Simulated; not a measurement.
# Sb4Se4I4, PBE: a self-consistent calculation at fixed positions

Program: an electronic-structure code (development build), plane waves with its own PAW datasets. The cell is a slab in vacuum. It was generated, and needn't be a real material.

## Input

Lengths are in Å, energies in eV and positions fractional. Keys for the starting density, mixing and convergence are left out.

```yaml
crystal:
  lattice:
    - [4.216675, 0.0, 0.0]
    - [0.019997, -8.824196, 0.0]
    - [0.0, 0.0, 19.382825]
  atoms:
    - { symbol: Sb, position: [0.315435, 0.133173, 0.489277] }
    - { symbol: Sb, position: [0.780899, 0.377097, 0.211633] }
    - { symbol: Sb, position: [0.276866, 0.657318, 0.073151] }
    - { symbol: Sb, position: [0.831809, 0.875159, 0.349191] }
    - { symbol: Se, position: [0.275703, 0.847415, 0.439169] }
    - { symbol: Se, position: [0.813502, 0.675826, 0.16649] }
    - { symbol: Se, position: [0.290326, 0.317695, 0.113592] }
    - { symbol: Se, position: [0.79781, 0.186512, 0.379126] }
    - { symbol: I, position: [0.284497, 0.52379, 0.30414] }
    - { symbol: I, position: [0.714263, 0.004536, 0.047188] }
    - { symbol: I, position: [0.220566, 0.030202, 0.254985] }
    - { symbol: I, position: [0.795971, 0.513877, 0.510879] }
kpoints:
  mp_grid: { grid: [4, 2, 1], shift: [0.0, 0.5, 0.0] }
magnetization:
  spin_polarized: false
scf:
  occupations: { method: fermi_dirac }
  lower_state_search: "off"
hamiltonian:
  pseudopotentials: { kind: paw }
  xc: pbe
basis:
  ecutwfc: 420
```

## Result

- Free energy: -77866.4075 eV per cell, -6488.8673 eV per atom (its zero depends on the PAW datasets)
- Energy extrapolated to zero smearing: -77866.3437 eV per cell
- Valence electrons: 192
- k-points at the start of the run: 4
- Spin: not polarised

Electrons near each atom are the smooth valence density's integral over a sphere (radii in Å: Sb 1.40, Se 1.40, I 1.40). The spheres may overlap, only waves up to 11 Å⁻¹ are summed, and the values aren't ionic charges.

| Atom | Electrons |
|---|---|
| Sb 1 | 12.77 |
| Sb 2 | 12.84 |
| Sb 3 | 12.79 |
| Sb 4 | 12.94 |
| Se 5 | 14.96 |
| Se 6 | 14.86 |
| Se 7 | 14.77 |
| Se 8 | 14.73 |
| I 9 | 15.07 |
| I 10 | 14.98 |
| I 11 | 15.08 |
| I 12 | 14.98 |

Long-wave Fourier components of the smooth valence density, as its integral over the cell times exp(-iG·r), in electrons:

| h k l | d, Å | Re | Im |
|---|---|---|---|
| 0 0 1 | 19.383 | -19.6 | -111 |
| 0 0 2 | 9.691 | 12.7 | -5.11 |
| 0 1 0 | 8.824 | 2.94 | -0.16 |
| 0 1 1 | 8.031 | -8.83 | 5.32 |
| 0 1 -1 | 8.031 | -8.09 | 4.24 |
| 0 1 2 | 6.525 | 11.8 | 31.9 |
| 0 1 -2 | 6.525 | 13.7 | -24.6 |
| 0 0 3 | 6.461 | -16.4 | -31.9 |
| 0 1 3 | 5.213 | 34.3 | -12.0 |
| 0 1 -3 | 5.213 | 18.5 | 24.0 |
| 0 0 4 | 4.846 | 7.33 | -14.1 |
| 0 2 0 | 4.412 | 15.4 | -8.15 |
| 0 2 1 | 4.302 | -5.54 | -6.07 |
| 0 2 -1 | 4.302 | -8.97 | 3.33 |

This state isn't known to be the ground state.
